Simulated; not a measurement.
# AuTi, a composed functional: a self-consistent calculation at fixed positions

Program: an electronic-structure code (development build), plane waves with its own PAW datasets. The cell is a known structure type with other elements put in, at an estimated volume. It was generated, and needn't be a real material.

## Input

Lengths are in Å, energies in eV and positions fractional. Keys for the starting density, mixing and convergence are left out.

```yaml
crystal:
  lattice:
    - [2.838714, 0.0, 0.0]
    - [0.0, 2.838714, 0.0]
    - [0.0, 0.0, 3.98809]
  atoms:
    - { symbol: Au, position: [0.0, 0.0, 0.0] }
    - { symbol: Ti, position: [0.5, 0.5, 0.5] }
kpoints:
  mp_grid: { grid: [4, 4, 3], shift: [0, 0, 0] }
magnetization:
  spin_polarized: false
scf:
  occupations: { method: fermi_dirac }
hamiltonian:
  pseudopotentials: { kind: paw }
  xc:
    exchange: hjs_pbesol
    correlation: pbesol
    exx: { coeff: 0.167, omega: 0.227 }
basis:
  ecutwfc: 420
```

## Result

The hybrid ran on the mesh above. Its free energy and density were then corrected to a 6×6×5 mesh, by adding the change that a PBEsol run showed between the two meshes.

- Free energy: -15512.6767 eV per cell, -7756.3384 eV per atom (its zero depends on the PAW datasets)
- Valence electrons: 31
- k-points at the start of the run: 12
- Spin: not polarised

Electrons near each atom are the smooth valence density's integral over a sphere (radii in Å: Au 1.40, Ti 1.40). The spheres may overlap, only waves up to 11 Å⁻¹ are summed, and the values aren't ionic charges.

| Atom | Electrons |
|---|---|
| Au 1 | 18.12 |
| Ti 2 | 10.90 |

Long-wave Fourier components of the smooth valence density, as the integral over the cell of the density times exp(-iG·r), in electrons:

| h k l | d, Å | Re | Im |
|---|---|---|---|
| 0 0 1 | 3.988 | 5.48 | 0.00 |
| 0 1 0 | 2.839 | 4.28 | 0.00 |
| 1 0 0 | 2.839 | 4.28 | 0.00 |
| 0 1 1 | 2.313 | 14.4 | 0.00 |
| 0 1 -1 | 2.313 | 14.4 | 0.00 |
| 1 0 1 | 2.313 | 14.4 | 0.00 |
| 1 0 -1 | 2.313 | 14.4 | 0.00 |
| 1 1 0 | 2.007 | 11.8 | 0.00 |
| 1 -1 0 | 2.007 | 11.8 | 0.00 |
| 0 0 2 | 1.994 | 11.8 | 0.00 |
| 1 1 1 | 1.793 | 1.57 | 0.00 |
| 1 1 -1 | 1.793 | 1.57 | 0.00 |
| 1 -1 1 | 1.793 | 1.57 | 0.00 |
| 1 -1 -1 | 1.793 | 1.57 | 0.00 |

This state isn't known to be the ground state.
